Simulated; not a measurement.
# SmSe, r2SCAN: a self-consistent calculation at fixed positions

Program: an electronic-structure code (development build), plane waves with its own PAW datasets. The cell is a known structure type with other elements put in, then strained and with its atoms displaced. It was generated, and needn't be a real material.

## Input

Lengths are in Å, energies in eV and positions fractional. Keys for the starting density, mixing and convergence are left out.

```yaml
crystal:
  lattice:
    - [0.038309, 3.203436, 3.115293]
    - [3.07172, 0.055886, 3.097716]
    - [3.076082, 3.190221, 0.051524]
  atoms:
    - { symbol: Sm, position: [0.919109, 0.987027, 0.057025] }
    - { symbol: Se, position: [0.536342, 0.468616, 0.566241] }
kpoints:
  mp_grid: { grid: [5, 5, 5], shift: [0.5, 0.5, 0.5] }
magnetization:
  spin_polarized: false
scf:
  occupations: { method: fermi_dirac, width: 0.0186 }
  lower_state_search: standard
hamiltonian:
  pseudopotentials: { kind: paw }
  xc: r2scan
basis:
  ecutwfc: 500
```

## Result

- Free energy: -13735.3375 eV per cell, -6867.6687 eV per atom (its zero depends on the PAW datasets)
- Energy extrapolated to zero smearing: -13735.3363 eV per cell
- Valence electrons: 32
- k-points at the start of the run: 63
- Spin: not polarised

Electrons near each atom are the smooth valence density's integral over a sphere (radii in Å: Sm 1.40, Se 1.40). The spheres may overlap, only waves up to 11 Å⁻¹ are summed, and the values aren't ionic charges.

| Atom | Electrons |
|---|---|
| Sm 1 | 13.73 |
| Se 2 | 15.20 |

Long-wave Fourier components of the smooth valence density, as the integral over the cell of the density times exp(-iG·r), in electrons:

| h k l | d, Å | Re | Im |
|---|---|---|---|
| 1 1 1 | 3.636 | -1.08 | 7.68 |
| 1 0 0 | 3.576 | -2.99 | 7.72 |
| 0 0 1 | 3.556 | -1.64 | 1.38 |
| 0 1 0 | 3.551 | -1.84 | -1.55 |
| 1 0 1 | 3.168 | 18.2 | -5.46 |
| 1 1 0 | 3.080 | 18.6 | 4.62 |
| 0 1 1 | 3.054 | 19.4 | -4.84 |
| 2 1 1 | 2.233 | 11.3 | -1.21 |
| 1 1 2 | 2.214 | 11.6 | -7.27 |
| 0 1 -1 | 2.184 | 12.3 | 7.39 |
| 1 -1 0 | 2.184 | 13.2 | -1.00 |
| 1 2 1 | 2.181 | 13.9 | -0.24 |
| 1 0 -1 | 2.157 | 12.0 | 6.04 |
| 2 1 2 | 1.920 | 1.15 | 8.36 |

This state isn't known to be the ground state. Spin polarisation was switched off, and a magnetic state may lie much lower.
